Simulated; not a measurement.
# RhMn3N, RPBE: a self-consistent calculation at fixed positions

Program: an electronic-structure code (development build), plane waves with its own PAW datasets. The cell is a known structure type with other elements put in, at an estimated volume. It was generated, and needn't be a real material.

## Input

Lengths are in Å, energies in eV and positions fractional. Keys for the starting density, mixing and convergence are left out.

```yaml
crystal:
  lattice:
    - [3.912274, 0.0, 0.0]
    - [0.0, 3.912274, 0.0]
    - [0.0, 0.0, 3.912274]
  atoms:
    - { symbol: Rh, position: [0.0, 0.0, 0.0] }
    - { symbol: Mn, position: [0.0, 0.5, 0.5] }
    - { symbol: Mn, position: [0.5, 0.0, 0.5] }
    - { symbol: Mn, position: [0.5, 0.5, 0.0] }
    - { symbol: "N", position: [0.5, 0.5, 0.5] }
kpoints:
  mp_grid: { grid: [5, 5, 5], shift: [0.5, 0.5, 0.5] }
magnetization:
  spin_polarized: false
scf:
  occupations: { method: fermi_dirac, width: 0.0331 }
  lower_state_search: "off"
hamiltonian:
  pseudopotentials: { kind: paw }
  xc: rpbe
basis:
  ecutwfc: 420
```

## Result

- Free energy: -18506.2870 eV per cell, -3701.2574 eV per atom (its zero depends on the PAW datasets)
- Energy extrapolated to zero smearing: -18506.2755 eV per cell
- Valence electrons: 67
- k-points at the start of the run: 10
- Spin: not polarised

Electrons near each atom are the smooth valence density's integral over a sphere (radii in Å: Rh 1.40, Mn 1.40, N 1.02). The spheres may overlap, only waves up to 11 Å⁻¹ are summed, and the values aren't ionic charges.

| Atom | Electrons |
|---|---|
| Rh 1 | 16.17 |
| Mn 2 | 14.93 |
| Mn 3 | 14.93 |
| Mn 4 | 14.93 |
| N 5 | 5.14 |

Long-wave Fourier components of the smooth valence density, as its integral over the cell times exp(-iG·r), in electrons:

| h k l | d, Å | Re | Im |
|---|---|---|---|
| 0 0 1 | 3.912 | -2.95 | 0.00 |
| 0 1 0 | 3.912 | -2.95 | 0.00 |
| 1 0 0 | 3.912 | -2.95 | 0.00 |
| 0 1 1 | 2.766 | 3.14 | 0.00 |
| 0 1 -1 | 2.766 | 3.14 | 0.00 |
| 1 0 1 | 2.766 | 3.14 | 0.00 |
| 1 0 -1 | 2.766 | 3.14 | 0.00 |
| 1 1 0 | 2.766 | 3.14 | 0.00 |
| 1 -1 0 | 2.766 | 3.14 | 0.00 |
| 1 1 1 | 2.259 | 30.5 | 0.00 |
| 1 1 -1 | 2.259 | 30.5 | 0.00 |
| 1 -1 1 | 2.259 | 30.5 | 0.00 |
| 1 -1 -1 | 2.259 | 30.5 | 0.00 |
| 0 0 2 | 1.956 | 30.3 | 0.00 |

This state isn't known to be the ground state.
